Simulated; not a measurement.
# Be2B, r2SCAN: a self-consistent calculation at fixed positions

Program: an electronic-structure code (development build), plane waves with its own PAW datasets. The cell matches entry 9009052 of the Crystallography Open Database, at 0.975 times its volume per atom.

## Input

Lengths are in Å, energies in eV and positions fractional. Keys for the starting density, mixing and convergence are left out.

```yaml
crystal:
  lattice:
    - [0.0, 2.31541258, 2.31541258]
    - [2.31541258, 0.0, 2.31541258]
    - [2.31541258, 2.31541258, 0.0]
  atoms:
    - { symbol: Be, position: [0.25, 0.25, 0.25] }
    - { symbol: Be, position: [0.75, 0.75, 0.75] }
    - { symbol: B, position: [0.0, 0.0, 0.0] }
kpoints:
  mp_grid: { grid: [7, 7, 7], shift: [0.0, 0.0, 0.0] }
magnetization:
  spin_polarized: false
scf:
  occupations: { method: fermi_dirac }
  lower_state_search: "off"
hamiltonian:
  pseudopotentials: { kind: paw }
  xc: r2scan
basis:
  ecutwfc: 500
```

## Result

- Free energy: -343.0572 eV per cell, -114.3524 eV per atom (its zero depends on the PAW datasets)
- Energy extrapolated to zero smearing: -343.0383 eV per cell
- Valence electrons: 7
- k-points at the start of the run: 20
- Spin: not polarised

Electrons near each atom are the smooth valence density's integral over a sphere (radii in Å: Be 1.31, B 1.15). The spheres may overlap, only waves up to 11 Å⁻¹ are summed, and the values aren't ionic charges.

| Atom | Electrons |
|---|---|
| Be 1 | 2.48 |
| Be 2 | 2.48 |
| B 3 | 3.06 |

Long-wave Fourier components of the smooth valence density, as its integral over the cell times exp(-iG·r), in electrons:

| h k l | d, Å | Re | Im |
|---|---|---|---|
| 0 1 0 | 2.674 | 1.18 | 0.00 |
| 1 0 0 | 2.674 | 1.18 | 0.00 |
| 0 0 1 | 2.674 | 1.18 | 0.00 |
| 1 1 1 | 2.674 | 1.18 | 0.00 |
| 0 1 1 | 2.315 | 0.39 | 0.00 |
| 1 0 1 | 2.315 | 0.39 | 0.00 |
| 1 1 0 | 2.315 | 0.39 | 0.00 |
| 0 2 1 | 1.396 | -0.05 | 0.00 |
| 1 1 -1 | 1.396 | -0.05 | 0.00 |
| 1 2 0 | 1.396 | -0.05 | 0.00 |
| 1 2 2 | 1.396 | -0.05 | 0.00 |
| 1 -1 1 | 1.396 | -0.05 | 0.00 |
| 1 -1 -1 | 1.396 | -0.05 | 0.00 |
| 2 0 1 | 1.396 | -0.05 | 0.00 |

This state isn't known to be the ground state.
